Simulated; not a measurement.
# GdCe3, RPBE: a self-consistent calculation at fixed positions

Program: an electronic-structure code (development build), plane waves with its own PAW datasets. The cell is a known structure type with other elements put in, at an estimated volume. It was generated, and needn't be a real material.

## Input

Lengths are in Å, energies in eV and positions fractional. Keys for the starting density, mixing and convergence are left out.

```yaml
crystal:
  lattice:
    - [4.789859, 0.0, 0.0]
    - [0.0, 4.789859, 0.0]
    - [0.0, 0.0, 4.789859]
  atoms:
    - { symbol: Gd, position: [0.0, 0.0, 0.0] }
    - { symbol: Ce, position: [0.0, 0.5, 0.5] }
    - { symbol: Ce, position: [0.5, 0.0, 0.5] }
    - { symbol: Ce, position: [0.5, 0.5, 0.0] }
kpoints:
  mp_grid: { grid: [4, 4, 4], shift: [0.0, 0.0, 0.0] }
magnetization:
  spin_polarized: false
scf:
  occupations: { method: fermi_dirac, width: 0.0114 }
  lower_state_search: "off"
hamiltonian:
  pseudopotentials: { kind: paw }
  xc: rpbe
basis:
  ecutwfc: 420
```

## Result

- Free energy: -29091.5773 eV per cell, -7272.8943 eV per atom (its zero depends on the PAW datasets)
- Energy extrapolated to zero smearing: -29091.5700 eV per cell
- Valence electrons: 54
- k-points at the start of the run: 10
- Spin: not polarised

Electrons near each atom are the smooth valence density's integral over a sphere (radii in Å: Gd 1.40, Ce 1.40). The spheres may overlap, only waves up to 11 Å⁻¹ are summed, and the values aren't ionic charges.

| Atom | Electrons |
|---|---|
| Gd 1 | 16.05 |
| Ce 2 | 9.56 |
| Ce 3 | 9.56 |
| Ce 4 | 9.56 |

Long-wave Fourier components of the smooth valence density, as its integral over the cell times exp(-iG·r), in electrons:

| h k l | d, Å | Re | Im |
|---|---|---|---|
| 0 0 1 | 4.790 | 6.15 | 0.00 |
| 0 1 0 | 4.790 | 6.15 | 0.00 |
| 1 0 0 | 4.790 | 6.15 | 0.00 |
| 0 1 1 | 3.387 | 6.08 | 0.00 |
| 0 1 -1 | 3.387 | 6.08 | 0.00 |
| 1 0 1 | 3.387 | 6.08 | 0.00 |
| 1 0 -1 | 3.387 | 6.08 | 0.00 |
| 1 1 0 | 3.387 | 6.08 | 0.00 |
| 1 -1 0 | 3.387 | 6.08 | 0.00 |
| 1 1 1 | 2.765 | 21.4 | 0.00 |
| 1 1 -1 | 2.765 | 21.4 | 0.00 |
| 1 -1 1 | 2.765 | 21.4 | 0.00 |
| 1 -1 -1 | 2.765 | 21.4 | 0.00 |
| 0 0 2 | 2.395 | 16.7 | 0.00 |

This state isn't known to be the ground state.
